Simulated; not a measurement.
# Ge2Mg2Ba, r2SCAN: a self-consistent calculation at fixed positions

Program: an electronic-structure code (development build), plane waves with its own PAW datasets. The cell is a known structure type with other elements put in, then strained and with its atoms displaced. It was generated, and needn't be a real material.

## Input

Lengths are in Å, energies in eV and positions fractional. Keys for the starting density, mixing and convergence are left out.

```yaml
crystal:
  lattice:
    - [2.200897, 3.795235, -0.016048]
    - [-2.219934, 3.806227, -0.014084]
    - [-0.003322, -0.029423, 7.426785]
  atoms:
    - { symbol: Ge, position: [0.335264, 0.33661, 0.248237] }
    - { symbol: Ge, position: [0.723104, 0.661263, 0.739817] }
    - { symbol: Mg, position: [0.359576, 0.340111, 0.646557] }
    - { symbol: Mg, position: [0.708298, 0.648406, 0.378584] }
    - { symbol: Ba, position: [0.980174, 0.999884, 0.999238] }
kpoints:
  mp_grid: { grid: [5, 5, 3], shift: [0.0, 0.5, 0.5] }
magnetization:
  spin_polarized: false
scf:
  occupations: { method: fermi_dirac }
  lower_state_search: "off"
hamiltonian:
  pseudopotentials: { kind: paw }
  xc: r2scan
basis:
  ecutwfc: 500
```

## Result

- Free energy: -18423.9980 eV per cell, -3684.7996 eV per atom (its zero depends on the PAW datasets)
- Energy extrapolated to zero smearing: -18423.9305 eV per cell
- Valence electrons: 58
- k-points at the start of the run: 38
- Spin: not polarised

Electrons near each atom are the smooth valence density's integral over a sphere (radii in Å: Ge 1.40, Mg 1.40, Ba 1.40). The spheres may overlap, only waves up to 11 Å⁻¹ are summed, and the values aren't ionic charges.

| Atom | Electrons |
|---|---|
| Ge 1 | 12.96 |
| Ge 2 | 13.08 |
| Mg 3 | 9.03 |
| Mg 4 | 8.97 |
| Ba 5 | 7.49 |

Long-wave Fourier components of the smooth valence density, as the integral over the cell of the density times exp(-iG·r), in electrons:

| h k l | d, Å | Re | Im |
|---|---|---|---|
| 0 0 1 | 7.427 | -4.82 | 1.00 |
| 0 1 0 | 3.830 | -15.4 | -0.37 |
| 1 0 0 | 3.813 | -9.49 | 3.53 |
| 1 1 0 | 3.801 | -15.8 | 4.29 |
| 0 0 2 | 3.713 | -18.6 | -1.33 |
| 0 1 -1 | 3.408 | 18.8 | -0.98 |
| 0 1 1 | 3.399 | 1.53 | -1.40 |
| 1 0 -1 | 3.399 | 18.1 | -3.11 |
| 1 1 -1 | 3.394 | 2.96 | 2.50 |
| 1 0 1 | 3.386 | -1.16 | -0.83 |
| 1 1 1 | 3.373 | 15.7 | -0.51 |
| 0 1 -2 | 2.670 | 22.9 | 1.66 |
| 1 0 -2 | 2.667 | 20.3 | -1.80 |
| 1 1 -2 | 2.667 | 3.15 | -2.44 |

This state isn't known to be the ground state.
